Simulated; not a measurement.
# PbTiO3, PBE: a self-consistent calculation at fixed positions

Program: an electronic-structure code (development build), plane waves with its own PAW datasets. The cell matches entry 2107528 of the Crystallography Open Database, at 1.035 times its volume per atom.

## Input

Lengths are in Å, energies in eV and positions fractional. Keys for the starting density, mixing and convergence are left out.

```yaml
crystal:
  lattice:
    - [3.9961107, 0.0, 0.0]
    - [0.0, 3.9961107, 0.0]
    - [0.0, 0.0, 4.06267377]
  atoms:
    - { symbol: Pb, position: [0.0, 0.0, 0.0] }
    - { symbol: Ti, position: [0.5, 0.5, 0.523] }
    - { symbol: O, position: [0.5, 0.5, 0.061] }
    - { symbol: O, position: [0.5, 0.0, 0.563] }
    - { symbol: O, position: [0.0, 0.5, 0.563] }
kpoints:
  mp_grid: { grid: [5, 5, 5], shift: [0.0, 0.0, 0.0] }
magnetization:
  spin_polarized: false
scf:
  occupations: { method: fermi_dirac }
  lower_state_search: "off"
hamiltonian:
  pseudopotentials: { kind: paw }
  xc: pbe
basis:
  ecutwfc: 420
```

## Result

- Free energy: -16112.3719 eV per cell, -3222.4744 eV per atom (its zero depends on the PAW datasets)
- Energy extrapolated to zero smearing: -16112.3719 eV per cell
- Valence electrons: 44
- k-points at the start of the run: 18
- Spin: not polarised

Electrons near each atom are the smooth valence density's integral over a sphere (radii in Å: Pb 1.40, Ti 1.40, O 0.95). The spheres may overlap, only waves up to 11 Å⁻¹ are summed, and the values aren't ionic charges.

| Atom | Electrons |
|---|---|
| Pb 1 | 11.76 |
| Ti 2 | 11.67 |
| O 3 | 5.66 |
| O 4 | 5.66 |
| O 5 | 5.66 |

Long-wave Fourier components of the smooth valence density, as its integral over the cell times exp(-iG·r), in electrons:

| h k l | d, Å | Re | Im |
|---|---|---|---|
| 0 0 1 | 4.063 | -3.85 | 3.27 |
| 0 1 0 | 3.996 | -4.35 | 0.00 |
| 1 0 0 | 3.996 | -4.35 | 0.00 |
| 0 1 1 | 2.849 | 9.81 | 0.65 |
| 0 1 -1 | 2.849 | 9.81 | -0.65 |
| 1 0 1 | 2.849 | 9.81 | 0.65 |
| 1 0 -1 | 2.849 | 9.81 | -0.65 |
| 1 1 0 | 2.826 | 9.46 | 0.00 |
| 1 -1 0 | 2.826 | 9.46 | 0.00 |
| 1 1 1 | 2.320 | 9.90 | -3.38 |
| 1 1 -1 | 2.320 | 9.90 | 3.38 |
| 1 -1 1 | 2.320 | 9.90 | -3.38 |
| 1 -1 -1 | 2.320 | 9.90 | 3.38 |
| 0 0 2 | 2.031 | 15.6 | -7.96 |

This state isn't known to be the ground state.
